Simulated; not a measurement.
# Lu2Ti2Cl8, r2SCAN: a self-consistent calculation at fixed positions

Program: an electronic-structure code (development build), plane waves with its own PAW datasets. The cell is a known structure type with other elements put in, at an estimated volume. It was generated, and needn't be a real material.

## Input

Lengths are in Å, energies in eV and positions fractional. Keys for the starting density, mixing and convergence are left out.

```yaml
crystal:
  lattice:
    - [-4.47101086, 4.47101086, 3.98837446]
    - [4.47101086, -4.47101086, 3.98837446]
    - [4.47101086, 4.47101086, -3.98837446]
  atoms:
    - { symbol: Lu, position: [0.875, 0.125, 0.75] }
    - { symbol: Lu, position: [0.125, 0.875, 0.25] }
    - { symbol: Ti, position: [0.625, 0.375, 0.25] }
    - { symbol: Ti, position: [0.375, 0.625, 0.75] }
    - { symbol: Cl, position: [0.6427, 0.2066, 0.4361] }
    - { symbol: Cl, position: [0.2066, 0.2705, 0.5639] }
    - { symbol: Cl, position: [0.2705, 0.2066, 0.0639] }
    - { symbol: Cl, position: [0.2066, 0.6427, 0.9361] }
    - { symbol: Cl, position: [0.3573, 0.7934, 0.5639] }
    - { symbol: Cl, position: [0.7934, 0.3573, 0.0639] }
    - { symbol: Cl, position: [0.7295, 0.7934, 0.9361] }
    - { symbol: Cl, position: [0.7934, 0.7295, 0.4361] }
kpoints:
  mp_grid: { grid: [3, 3, 3], shift: [0.5, 0.5, 0.5] }
magnetization:
  spin_polarized: false
scf:
  occupations: { method: gaussian, width: 0.1477 }
  lower_state_search: "off"
hamiltonian:
  pseudopotentials: { kind: paw }
  xc: r2scan
basis:
  ecutwfc: 500
```

## Result

- Free energy: -43178.6978 eV per cell, -3598.2248 eV per atom (its zero depends on the PAW datasets)
- Energy extrapolated to zero smearing: -43178.6110 eV per cell
- Valence electrons: 130
- k-points at the start of the run: 6
- Spin: not polarised

Electrons near each atom are the smooth valence density's integral over a sphere (radii in Å: Lu 1.40, Ti 1.40, Cl 1.28). The spheres may overlap, only waves up to 11 Å⁻¹ are summed, and the values aren't ionic charges.

| Atom | Electrons |
|---|---|
| Lu 1 | 22.63 |
| Lu 2 | 22.63 |
| Ti 3 | 11.85 |
| Ti 4 | 11.85 |
| Cl 5 | 6.37 |
| Cl 6 | 6.37 |
| Cl 7 | 6.37 |
| Cl 8 | 6.37 |
| Cl 9 | 6.37 |
| Cl 10 | 6.37 |
| Cl 11 | 6.37 |
| Cl 12 | 6.37 |

Long-wave Fourier components of the smooth valence density, as its integral over the cell times exp(-iG·r), in electrons:

| h k l | d, Å | Re | Im |
|---|---|---|---|
| 0 1 0 | 5.952 | 14.1 | 0.00 |
| 0 1 -1 | 5.952 | -14.1 | 0.00 |
| 1 0 0 | 5.952 | 14.1 | 0.00 |
| 1 0 -1 | 5.952 | 14.1 | 0.00 |
| 1 -1 1 | 4.471 | -65.4 | 0.00 |
| 1 -1 -1 | 4.471 | 65.4 | 0.00 |
| 0 1 1 | 3.575 | 4.90 | 0.00 |
| 0 1 -2 | 3.575 | -4.90 | 0.00 |
| 1 0 1 | 3.575 | -4.90 | 0.00 |
| 1 0 -2 | 3.575 | -4.90 | 0.00 |
| 1 -2 0 | 3.575 | -4.90 | 0.00 |
| 1 -2 1 | 3.575 | -4.90 | 0.00 |
| 2 -1 0 | 3.575 | -4.90 | 0.00 |
| 2 -1 -1 | 3.575 | 4.90 | 0.00 |

This state isn't known to be the ground state.
